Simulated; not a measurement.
# TiGe, PBE: a self-consistent calculation at fixed positions

Program: an electronic-structure code (development build), plane waves with its own PAW datasets. The system is an isolated atom, molecule or cluster in a periodic box.

## Input

Lengths are in Å, energies in eV and positions fractional. Keys for the starting density, mixing and convergence are left out.

```yaml
crystal:
  lattice:
    - [12.376773, 0.0, 0.0]
    - [0.0, 11.0524, 0.0]
    - [0.0, 0.0, 12.545632]
  atoms:
    - { symbol: Ti, position: [0.811066, 0.399468, 0.289106] }
    - { symbol: Ge, position: [0.957876, 0.474498, 0.096423] }
kpoints:
  mp_grid: { grid: [1, 1, 1], shift: [0.0, 0.0, 0.0] }
magnetization:
  spin_polarized: false
scf:
  occupations: { method: fermi_dirac }
  lower_state_search: "off"
hamiltonian:
  pseudopotentials: { kind: paw }
  xc: pbe
basis:
  ecutwfc: 420
```

## Result

- Free energy: -6786.5232 eV per cell, -3393.2616 eV per atom (its zero depends on the PAW datasets)
- Energy extrapolated to zero smearing: -6786.2446 eV per cell
- Valence electrons: 26
- k-points at the start of the run: 1
- Spin: not polarised

Electrons near each atom are the smooth valence density's integral over a sphere (radii in Å: Ti 1.40, Ge 1.40). The spheres may overlap, only waves up to 11 Å⁻¹ are summed, and the values aren't ionic charges.

| Atom | Electrons |
|---|---|
| Ti 1 | 10.38 |
| Ge 2 | 12.35 |

Long-wave Fourier components of the smooth valence density, as its integral over the cell times exp(-iG·r), in electrons:

| h k l | d, Å | Re | Im |
|---|---|---|---|
| 0 0 1 | 12.546 | 8.56 | -18.9 |
| 1 0 0 | 12.377 | 17.5 | 14.1 |
| 0 1 0 | 11.052 | -22.5 | -8.82 |
| 1 0 1 | 8.811 | 21.4 | -10.9 |
| 1 0 -1 | 8.811 | -2.32 | 11.9 |
| 0 1 1 | 8.293 | -16.0 | 15.8 |
| 0 1 -1 | 8.293 | -1.19 | -16.2 |
| 1 1 0 | 8.244 | -9.42 | -16.0 |
| 1 -1 0 | 8.244 | -22.4 | -7.10 |
| 1 1 1 | 6.889 | -23.1 | 2.29 |
| 1 1 -1 | 6.889 | 2.78 | -6.23 |
| 1 -1 1 | 6.889 | -14.5 | 16.2 |
| 1 -1 -1 | 6.889 | -2.22 | -15.8 |
| 0 0 2 | 6.273 | -4.74 | -7.09 |

This state isn't known to be the ground state.
